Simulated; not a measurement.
# Ga2CaAl2, RPBE: a self-consistent calculation at fixed positions

Program: an electronic-structure code (development build), plane waves with its own PAW datasets. The cell is strained, with displaced atoms. It was generated, and needn't be a real material.

## Input

Lengths are in Å, energies in eV and positions fractional. Keys for the starting density, mixing and convergence are left out.

```yaml
crystal:
  lattice:
    - [0.051984, 4.270183, 0.065339]
    - [4.496447, 0.051984, 0.033178]
    - [2.231502, 2.076966, -5.557159]
  atoms:
    - { symbol: Ga, position: [0.394521, 0.403968, 0.237582] }
    - { symbol: Ga, position: [0.615844, 0.587893, 0.76976] }
    - { symbol: Ca, position: [0.048989, 0.96501, 0.983028] }
    - { symbol: Al, position: [0.771298, 0.198827, 0.511752] }
    - { symbol: Al, position: [0.162363, 0.795129, 0.534494] }
kpoints:
  mp_grid: { grid: [5, 4, 3], shift: [0.5, 0.0, 0.0] }
magnetization:
  spin_polarized: false
scf:
  occupations: { method: gaussian, width: 0.058 }
  lower_state_search: "off"
hamiltonian:
  pseudopotentials: { kind: paw }
  xc: rpbe
basis:
  ecutwfc: 420
```

## Result

- Free energy: -10480.0993 eV per cell, -2096.0199 eV per atom (its zero depends on the PAW datasets)
- Energy extrapolated to zero smearing: -10480.0972 eV per cell
- Valence electrons: 42
- k-points at the start of the run: 31
- Spin: not polarised

Electrons near each atom are the smooth valence density's integral over a sphere (radii in Å: Ga 1.40, Ca 1.40, Al 1.40). The spheres may overlap, only waves up to 11 Å⁻¹ are summed, and the values aren't ionic charges.

| Atom | Electrons |
|---|---|
| Ga 1 | 12.04 |
| Ga 2 | 12.21 |
| Ca 3 | 8.40 |
| Al 4 | 2.13 |
| Al 5 | 2.17 |

Long-wave Fourier components of the smooth valence density, as its integral over the cell times exp(-iG·r), in electrons:

| h k l | d, Å | Re | Im |
|---|---|---|---|
| 0 0 1 | 5.604 | 6.57 | 1.37 |
| 0 1 0 | 4.193 | -10.1 | 1.11 |
| 0 1 1 | 4.151 | -7.59 | 2.36 |
| 1 0 0 | 4.029 | -8.68 | -1.40 |
| 1 0 1 | 3.949 | -8.81 | -0.59 |
| 1 1 1 | 3.132 | 22.8 | -0.55 |
| 1 -1 0 | 3.059 | 22.3 | -4.09 |
| 0 1 -1 | 2.894 | 13.3 | 0.98 |
| 1 0 -1 | 2.854 | 14.5 | -2.42 |
| 0 1 2 | 2.853 | 17.7 | 1.88 |
| 0 0 2 | 2.802 | -11.4 | 1.71 |
| 1 1 0 | 2.772 | 10.9 | -0.35 |
| 1 0 2 | 2.770 | 16.1 | -1.39 |
| 1 -1 -1 | 2.699 | 4.06 | -2.88 |

This state isn't known to be the ground state.
